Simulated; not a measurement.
# Co2O4, PBE: a self-consistent calculation at fixed positions

Program: an electronic-structure code (development build), plane waves with its own PAW datasets. The cell is a known structure type with other elements put in, at an estimated volume. It was generated, and needn't be a real material.

## Input

Lengths are in Å, energies in eV and positions fractional. Keys for the starting density, mixing and convergence are left out.

```yaml
crystal:
  lattice:
    - [4.44540665, 0.0, 0.0]
    - [0.0, 4.44540665, 0.0]
    - [0.0, 0.0, 2.92219551]
  atoms:
    - { symbol: Co, position: [0.0, 0.0, 0.0], spin: 5.0 }
    - { symbol: Co, position: [0.5, 0.5, 0.5], spin: -5.0 }
    - { symbol: O, position: [0.304, 0.304, 0.0] }
    - { symbol: O, position: [0.696, 0.696, 0.0] }
    - { symbol: O, position: [0.804, 0.196, 0.5] }
    - { symbol: O, position: [0.196, 0.804, 0.5] }
kpoints:
  mp_grid: { grid: [4, 4, 6], shift: [0.5, 0.5, 0.0] }
magnetization:
  spin_polarized: true
scf:
  occupations: { method: fermi_dirac }
  lower_state_search: "off"
hamiltonian:
  pseudopotentials: { kind: paw }
  xc: pbe
basis:
  ecutwfc: 420
```

## Result

- Free energy: -12517.4690 eV per cell, -2086.2448 eV per atom (its zero depends on the PAW datasets)
- Energy extrapolated to zero smearing: -12517.4159 eV per cell
- Valence electrons: 58
- k-points at the start of the run: 24
- Spin: collinear
- Total spin moment of the cell: about -2.4 μB

Electrons near each atom are the smooth valence density's integral over a sphere (radii in Å: Co 1.39, O 0.95). The spheres may overlap, only waves up to 11 Å⁻¹ are summed, and the values aren't ionic charges. The spin moments are the program's own, from other spheres that don't overlap.

| Atom | Electrons | Spin moment, μB |
|---|---|---|
| Co 1 | 17.66 | -0.73 |
| Co 2 | 17.66 | -0.73 |
| O 3 | 5.59 | -0.18 |
| O 4 | 5.59 | -0.18 |
| O 5 | 5.59 | -0.18 |
| O 6 | 5.59 | -0.18 |

Long-wave Fourier components of the smooth valence density, as the integral over the cell of the density times exp(-iG·r), in electrons:

| h k l | d, Å | Re | Im |
|---|---|---|---|
| 1 1 0 | 3.143 | 27.2 | 0.00 |
| 1 -1 0 | 3.143 | 27.2 | 0.00 |
| 0 1 1 | 2.442 | 17.0 | 0.00 |
| 0 1 -1 | 2.442 | 17.0 | 0.00 |
| 1 0 1 | 2.442 | 17.0 | 0.00 |
| 1 0 -1 | 2.442 | 17.0 | 0.00 |
| 0 2 0 | 2.223 | 10.2 | 0.00 |
| 2 0 0 | 2.223 | 10.2 | 0.00 |
| 1 1 1 | 2.140 | -11.5 | 0.00 |
| 1 1 -1 | 2.140 | -11.5 | 0.00 |
| 1 -1 1 | 2.140 | 11.5 | 0.00 |
| 1 -1 -1 | 2.140 | 11.5 | 0.00 |
| 1 2 0 | 1.988 | 7.02 | 0.00 |
| 1 -2 0 | 1.988 | -7.02 | 0.00 |

This state isn't known to be the ground state.
